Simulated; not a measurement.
# Se2TlIr2, PBE: a self-consistent calculation at fixed positions

Program: an electronic-structure code (development build), plane waves with its own PAW datasets. The cell is a known structure type with other elements put in, then strained and with its atoms displaced. It was generated, and needn't be a real material.

## Input

Lengths are in Å, energies in eV and positions fractional. Keys for the starting density, mixing and convergence are left out.

```yaml
crystal:
  lattice:
    - [0.002838, 3.860223, 0.001372]
    - [3.868937, 0.002838, -0.012318]
    - [1.957218, 1.929154, -6.663552]
  atoms:
    - { symbol: Se, position: [0.333304, 0.360239, 0.317153] }
    - { symbol: Se, position: [0.663899, 0.636775, 0.699464] }
    - { symbol: Tl, position: [0.985123, 0.977166, 0.001669] }
    - { symbol: Ir, position: [0.753389, 0.246993, 0.500501] }
    - { symbol: Ir, position: [0.242543, 0.771148, 0.486808] }
kpoints:
  mp_grid: { grid: [5, 5, 3], shift: [0.5, 0.0, 0.5] }
magnetization:
  spin_polarized: false
scf:
  occupations: { method: fermi_dirac }
  lower_state_search: "off"
hamiltonian:
  pseudopotentials: { kind: paw }
  xc: pbe
basis:
  ecutwfc: 420
```

## Result

- Free energy: -46250.3173 eV per cell, -9250.0635 eV per atom (its zero depends on the PAW datasets)
- Energy extrapolated to zero smearing: -46250.2491 eV per cell
- Valence electrons: 79
- k-points at the start of the run: 38
- Spin: not polarised

Electrons near each atom are the smooth valence density's integral over a sphere (radii in Å: Se 1.40, Tl 1.40, Ir 1.40). The spheres may overlap, only waves up to 11 Å⁻¹ are summed, and the values aren't ionic charges.

| Atom | Electrons |
|---|---|
| Se 1 | 16.16 |
| Se 2 | 15.71 |
| Tl 3 | 11.17 |
| Ir 4 | 16.65 |
| Ir 5 | 16.69 |

Long-wave Fourier components of the smooth valence density, as its integral over the cell times exp(-iG·r), in electrons:

| h k l | d, Å | Re | Im |
|---|---|---|---|
| 0 0 1 | 6.658 | -29.4 | -0.78 |
| 0 1 1 | 3.722 | -4.17 | 1.60 |
| 0 1 0 | 3.709 | -5.69 | 0.97 |
| 1 0 0 | 3.708 | -3.22 | 0.69 |
| 1 0 1 | 3.707 | -8.62 | 1.24 |
| 0 0 2 | 3.329 | 12.3 | 3.38 |
| 0 1 2 | 2.926 | 27.5 | -1.19 |
| 1 0 -1 | 2.914 | 27.7 | 1.96 |
| 1 0 2 | 2.912 | 29.1 | -1.22 |
| 0 1 -1 | 2.907 | 24.3 | 2.47 |
| 1 1 1 | 2.735 | 8.25 | 0.77 |
| 1 -1 0 | 2.731 | 8.29 | -1.58 |
| 1 1 2 | 2.533 | 14.5 | 2.43 |
| 1 -1 -1 | 2.531 | 12.3 | -0.22 |

This state isn't known to be the ground state.
